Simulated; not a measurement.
# NNd, PBE: a self-consistent calculation at fixed positions

Program: an electronic-structure code (development build), plane waves with its own PAW datasets. The cell is a known structure type with other elements put in, then strained and with its atoms displaced. It was generated, and needn't be a real material.

## Input

Lengths are in Å, energies in eV and positions fractional. Keys for the starting density, mixing and convergence are left out.

```yaml
crystal:
  lattice:
    - [0.002417, 2.617631, 2.618026]
    - [2.630598, 0.001866, 2.618576]
    - [2.625772, 2.613356, 0.006692]
  atoms:
    - { symbol: "N", position: [0.045358, 0.930945, 0.95853] }
    - { symbol: Nd, position: [0.495959, 0.514088, 0.463521] }
kpoints:
  mp_grid: { grid: [6, 6, 6], shift: [0.0, 0.0, 0.0] }
magnetization:
  spin_polarized: false
scf:
  occupations: { method: fermi_dirac }
  lower_state_search: "off"
hamiltonian:
  pseudopotentials: { kind: paw }
  xc: pbe
basis:
  ecutwfc: 420
```

## Result

- Free energy: -7716.1334 eV per cell, -3858.0667 eV per atom (its zero depends on the PAW datasets)
- Energy extrapolated to zero smearing: -7715.8630 eV per cell
- Valence electrons: 19
- k-points at the start of the run: 112
- Spin: not polarised

Electrons near each atom are the smooth valence density's integral over a sphere (radii in Å: N 1.02, Nd 1.40). The spheres may overlap, only waves up to 11 Å⁻¹ are summed, and the values aren't ionic charges.

| Atom | Electrons |
|---|---|
| N 1 | 4.69 |
| Nd 2 | 11.54 |

Long-wave Fourier components of the smooth valence density, as its integral over the cell times exp(-iG·r), in electrons:

| h k l | d, Å | Re | Im |
|---|---|---|---|
| 1 1 1 | 3.028 | -3.31 | 0.31 |
| 0 1 0 | 3.025 | -3.41 | 2.07 |
| 1 0 0 | 3.025 | -3.24 | -1.16 |
| 0 0 1 | 3.018 | -3.04 | -0.59 |
| 0 1 1 | 2.627 | 7.71 | 2.75 |
| 1 1 0 | 2.615 | 8.39 | 0.13 |
| 1 0 1 | 2.615 | 8.26 | 1.26 |
| 1 2 1 | 1.856 | 3.64 | 1.48 |
| 1 -1 0 | 1.854 | 3.77 | -0.85 |
| 1 1 2 | 1.852 | 3.63 | 2.02 |
| 2 1 1 | 1.851 | 4.14 | 0.69 |
| 1 0 -1 | 1.851 | 3.89 | -1.39 |
| 0 1 -1 | 1.847 | 4.02 | -0.47 |
| 0 2 1 | 1.584 | -0.91 | 0.95 |

This state isn't known to be the ground state.
